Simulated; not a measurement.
# Cd4P6Te2, revPBE: a self-consistent calculation at fixed positions

Program: an electronic-structure code (development build), plane waves with its own PAW datasets. The cell is a known structure type with other elements put in, at an estimated volume. It was generated, and needn't be a real material.

## Input

Lengths are in Å, energies in eV and positions fractional. Keys for the starting density, mixing and convergence are left out.

```yaml
crystal:
  lattice:
    - [4.119979, 4.635678, 0.0]
    - [4.119979, -4.635678, 0.0]
    - [1.374279, 0.0, -7.562143]
  atoms:
    - { symbol: Cd, position: [0.147, 0.853, 0.0] }
    - { symbol: Cd, position: [0.853, 0.147, 0.5] }
    - { symbol: Cd, position: [0.651, 0.357, 0.92] }
    - { symbol: Cd, position: [0.357, 0.651, 0.42] }
    - { symbol: P, position: [0.168, 0.092, 0.685] }
    - { symbol: P, position: [0.092, 0.168, 0.185] }
    - { symbol: P, position: [0.042, 0.458, 0.995] }
    - { symbol: P, position: [0.458, 0.042, 0.495] }
    - { symbol: P, position: [0.418, 0.338, 0.21] }
    - { symbol: P, position: [0.338, 0.418, 0.71] }
    - { symbol: Te, position: [0.623, 0.875, 0.93] }
    - { symbol: Te, position: [0.875, 0.623, 0.43] }
kpoints:
  mp_grid: { grid: [3, 3, 3], shift: [0.0, 0.0, 0.0] }
magnetization:
  spin_polarized: false
scf:
  occupations: { method: fermi_dirac, width: 0.0935 }
  lower_state_search: "off"
hamiltonian:
  pseudopotentials: { kind: paw }
  xc: revpbe
basis:
  ecutwfc: 420
```

## Result

- Free energy: -51560.8591 eV per cell, -4296.7383 eV per atom (its zero depends on the PAW datasets)
- Energy extrapolated to zero smearing: -51560.7463 eV per cell
- Valence electrons: 142
- k-points at the start of the run: 10
- Spin: not polarised

Electrons near each atom are the smooth valence density's integral over a sphere (radii in Å: Cd 1.40, P 1.39, Te 1.40). The spheres may overlap, only waves up to 11 Å⁻¹ are summed, and the values aren't ionic charges.

| Atom | Electrons |
|---|---|
| Cd 1 | 18.78 |
| Cd 2 | 18.78 |
| Cd 3 | 18.76 |
| Cd 4 | 18.76 |
| P 5 | 4.64 |
| P 6 | 4.64 |
| P 7 | 4.46 |
| P 8 | 4.46 |
| P 9 | 4.44 |
| P 10 | 4.44 |
| Te 11 | 14.03 |
| Te 12 | 14.03 |

Long-wave Fourier components of the smooth valence density, as its integral over the cell times exp(-iG·r), in electrons:

| h k l | d, Å | Re | Im |
|---|---|---|---|
| 0 1 0 | 6.103 | -0.40 | 7.23 |
| 1 0 0 | 6.103 | -0.40 | 7.23 |
| 0 1 1 | 5.096 | 20.1 | 9.99 |
| 1 0 1 | 5.096 | -20.1 | -9.99 |
| 1 -1 0 | 4.636 | -12.6 | 0.00 |
| 1 0 -1 | 4.465 | 1.44 | 4.23 |
| 0 1 -1 | 4.465 | -1.44 | -4.23 |
| 1 1 0 | 4.054 | 33.9 | -1.86 |
| 1 -1 -1 | 3.952 | -4.36 | -32.5 |
| 1 -1 1 | 3.952 | 4.36 | -32.5 |
| 0 0 2 | 3.781 | 58.4 | 37.1 |
| 0 1 2 | 3.427 | -6.50 | -2.35 |
| 1 0 2 | 3.427 | -6.50 | -2.35 |
| 0 2 0 | 3.051 | -11.5 | 0.32 |

This state isn't known to be the ground state.
